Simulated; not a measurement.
# B2Co2P, PBE: a self-consistent calculation at fixed positions

Program: an electronic-structure code (development build), plane waves with its own PAW datasets. The cell is a known structure type with other elements put in, then strained and with its atoms displaced. It was generated, and needn't be a real material.

## Input

Lengths are in Å, energies in eV and positions fractional. Keys for the starting density, mixing and convergence are left out.

```yaml
crystal:
  lattice:
    - [0.049348, 3.26677, 0.031236]
    - [3.493653, 0.049348, -0.001462]
    - [1.773488, 1.615602, -4.561244]
  atoms:
    - { symbol: B, position: [0.352419, 0.370635, 0.262332] }
    - { symbol: B, position: [0.61889, 0.633528, 0.75075] }
    - { symbol: Co, position: [0.76608, 0.238367, 0.475399], spin: 3, spin_axis: [-0.85906, 0.30621, -0.41018] }
    - { symbol: Co, position: [0.231781, 0.760092, 0.503069], spin: 3, spin_axis: [-0.35107, -0.38453, -0.85375] }
    - { symbol: P, position: [0.986206, 0.006452, 0.013733] }
kpoints:
  mp_grid: { grid: [6, 6, 4], shift: [0.5, 0.5, 0.5] }
magnetization:
  noncollinear: true
  spin_orbit: false
scf:
  occupations: { method: fermi_dirac }
hamiltonian:
  pseudopotentials: { kind: paw }
  xc: pbe
basis:
  ecutwfc: 420
```

## Result

- Free energy: -11317.3069 eV per cell, -2263.4614 eV per atom (its zero depends on the PAW datasets)
- Energy extrapolated to zero smearing: -11317.2555 eV per cell
- Valence electrons: 45
- k-points at the start of the run: 72
- Spin: spinor wavefunctions, with every site's spin moment under 0.01 μB

Electrons near each atom are the smooth valence density's integral over a sphere (radii in Å: B 1.15, Co 1.39, P 1.39). The spheres may overlap, only waves up to 11 Å⁻¹ are summed, and the values aren't ionic charges.

| Atom | Electrons |
|---|---|
| B 1 | 3.10 |
| B 2 | 2.84 |
| Co 3 | 17.64 |
| Co 4 | 17.58 |
| P 5 | 4.13 |

Long-wave Fourier components of the smooth valence density, as its integral over the cell times exp(-iG·r), in electrons:

| h k l | d, Å | Re | Im |
|---|---|---|---|
| 0 0 1 | 4.575 | -26.5 | -2.26 |
| 0 1 1 | 3.264 | -4.27 | -0.41 |
| 0 1 0 | 3.262 | 1.72 | -0.06 |
| 1 0 0 | 3.094 | 2.70 | -0.02 |
| 1 0 1 | 3.057 | -0.75 | -0.12 |
| 1 1 1 | 2.421 | -19.5 | -1.73 |
| 1 -1 0 | 2.351 | -19.0 | 0.24 |
| 0 1 2 | 2.299 | 7.05 | 0.48 |
| 0 1 -1 | 2.296 | 2.38 | 0.03 |
| 0 0 2 | 2.288 | 20.0 | 2.88 |
| 1 0 -1 | 2.250 | -2.30 | 0.50 |
| 1 0 2 | 2.208 | 0.27 | -0.21 |
| 1 1 0 | 2.151 | 20.5 | 0.25 |
| 1 1 2 | 2.128 | 20.1 | 2.86 |

This state isn't known to be the ground state.
